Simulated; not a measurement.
# BAs, a composed functional: a self-consistent calculation at fixed positions

Program: an electronic-structure code (development build), plane waves with its own PAW datasets. The cell matches entry 9008833 of the Crystallography Open Database, at 1.038 times its volume per atom.

## Input

Lengths are in Å, energies in eV and positions fractional. Keys for the starting density, mixing and convergence are left out.

```yaml
crystal:
  lattice:
    - [0.0, 2.41817404, 2.41817404]
    - [2.41817404, 0.0, 2.41817404]
    - [2.41817404, 2.41817404, 0.0]
  atoms:
    - { symbol: B, position: [0.0, 0.0, 0.0] }
    - { symbol: As, position: [0.25, 0.25, 0.25] }
kpoints:
  mp_grid: { grid: [6, 6, 6], shift: [0.0, 0.0, 0.0] }
magnetization:
  spin_polarized: false
scf:
  occupations: { method: fermi_dirac }
  lower_state_search: "off"
hamiltonian:
  pseudopotentials: { kind: paw }
  xc: { exchange: { b88: 0.45, pbe: 0.55 }, correlation: lda }
basis:
  ecutwfc: 420
```

## Result

- Free energy: -5057.9122 eV per cell, -2528.9561 eV per atom (its zero depends on the PAW datasets)
- Energy extrapolated to zero smearing: -5057.9122 eV per cell
- Valence electrons: 18
- k-points at the start of the run: 16
- Spin: not polarised

Electrons near each atom are the smooth valence density's integral over a sphere (radii in Å: B 1.15, As 1.40). The spheres may overlap, only waves up to 11 Å⁻¹ are summed, and the values aren't ionic charges.

| Atom | Electrons |
|---|---|
| B 1 | 3.03 |
| As 2 | 14.54 |

Long-wave Fourier components of the smooth valence density, as its integral over the cell times exp(-iG·r), in electrons:

| h k l | d, Å | Re | Im |
|---|---|---|---|
| 0 0 1 | 2.792 | 1.33 | -9.62 |
| 0 1 0 | 2.792 | 1.33 | -9.62 |
| 1 0 0 | 2.792 | 1.33 | -9.62 |
| 1 1 1 | 2.792 | 1.33 | 9.62 |
| 0 1 1 | 2.418 | -7.66 | 0.00 |
| 1 0 1 | 2.418 | -7.66 | 0.00 |
| 1 1 0 | 2.418 | -7.66 | 0.00 |
| 0 1 -1 | 1.710 | 6.22 | 0.00 |
| 1 0 -1 | 1.710 | 6.22 | 0.00 |
| 1 1 2 | 1.710 | 6.22 | 0.00 |
| 1 2 1 | 1.710 | 6.22 | 0.00 |
| 1 -1 0 | 1.710 | 6.22 | 0.00 |
| 2 1 1 | 1.710 | 6.22 | 0.00 |
| 0 1 2 | 1.458 | -0.04 | 4.83 |

This state isn't known to be the ground state.
